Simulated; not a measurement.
# Se2Zr6Cr, r2SCAN with spin-orbit coupling: a self-consistent calculation at fixed positions

Program: an electronic-structure code (development build), plane waves with its own PAW datasets. The cell is a known structure type with other elements put in, at an estimated volume. It was generated, and needn't be a real material.

## Input

Lengths are in Å, energies in eV and positions fractional. Keys for the starting density, mixing and convergence are left out.

```yaml
crystal:
  lattice:
    - [7.629647, 0.0, 0.0]
    - [-3.814824, 6.607472, 0.0]
    - [0.0, 0.0, 3.569197]
  atoms:
    - { symbol: Se, position: [0.3333, 0.6667, 0.5] }
    - { symbol: Se, position: [0.6667, 0.3333, 0.5] }
    - { symbol: Zr, position: [0.5961, 0.0, 0.0] }
    - { symbol: Zr, position: [0.4039, 0.4039, 0.0] }
    - { symbol: Zr, position: [0.0, 0.5961, 0.0] }
    - { symbol: Zr, position: [0.2428, 0.0, 0.5] }
    - { symbol: Zr, position: [0.7572, 0.7572, 0.5] }
    - { symbol: Zr, position: [0.0, 0.2428, 0.5] }
    - { symbol: Cr, position: [0.0, 0.0, 0.0] }
kpoints:
  mp_grid: { grid: [3, 3, 5], shift: [0.0, 0.0, 0.5] }
magnetization:
  noncollinear: true
  spin_orbit: true
scf:
  occupations: { method: cold, width: 0.0178 }
hamiltonian:
  pseudopotentials: { kind: paw_fr }
  xc: r2scan
basis:
  ecutwfc: 500
```

## Result

- Free energy: -39476.7367 eV per cell, -4386.3041 eV per atom (its zero depends on the PAW datasets)
- Energy extrapolated to zero smearing: -39476.7364 eV per cell
- Valence electrons: 118
- k-points at the start of the run: 12
- Spin: spinor wavefunctions, with every site's spin moment under 0.01 μB

Electrons near each atom are the smooth valence density's integral over a sphere (radii in Å: Se 1.40, Zr 1.40, Cr 1.40). The spheres may overlap, only waves up to 11 Å⁻¹ are summed, and the values aren't ionic charges.

| Atom | Electrons |
|---|---|
| Se 1 | 15.24 |
| Se 2 | 15.24 |
| Zr 3 | 9.96 |
| Zr 4 | 9.96 |
| Zr 5 | 9.96 |
| Zr 6 | 10.20 |
| Zr 7 | 10.20 |
| Zr 8 | 10.20 |
| Cr 9 | 13.86 |

Long-wave Fourier components of the smooth valence density, as its integral over the cell times exp(-iG·r), in electrons:

| h k l | d, Å | Re | Im |
|---|---|---|---|
| 0 1 0 | 6.607 | 2.92 | 0.00 |
| 1 0 0 | 6.607 | 2.92 | 0.00 |
| 1 -1 0 | 6.607 | 2.90 | 0.00 |
| 1 1 0 | 3.815 | 19.0 | 1.14 |
| 1 -2 0 | 3.815 | 19.0 | 1.14 |
| 2 -1 0 | 3.815 | 19.0 | -1.14 |
| 0 0 1 | 3.569 | -13.5 | 0.00 |
| 0 2 0 | 3.304 | 3.08 | 0.00 |
| 2 0 0 | 3.304 | 3.08 | 0.00 |
| 2 -2 0 | 3.304 | 3.11 | 0.00 |
| 0 1 1 | 3.140 | 10.1 | 0.00 |
| 0 1 -1 | 3.140 | 10.1 | 0.00 |
| 1 0 1 | 3.140 | 10.1 | 0.00 |
| 1 0 -1 | 3.140 | 10.1 | 0.00 |

A later search on this cell and these settings reached a state 16 meV per atom lower, so the state above isn't the ground state.
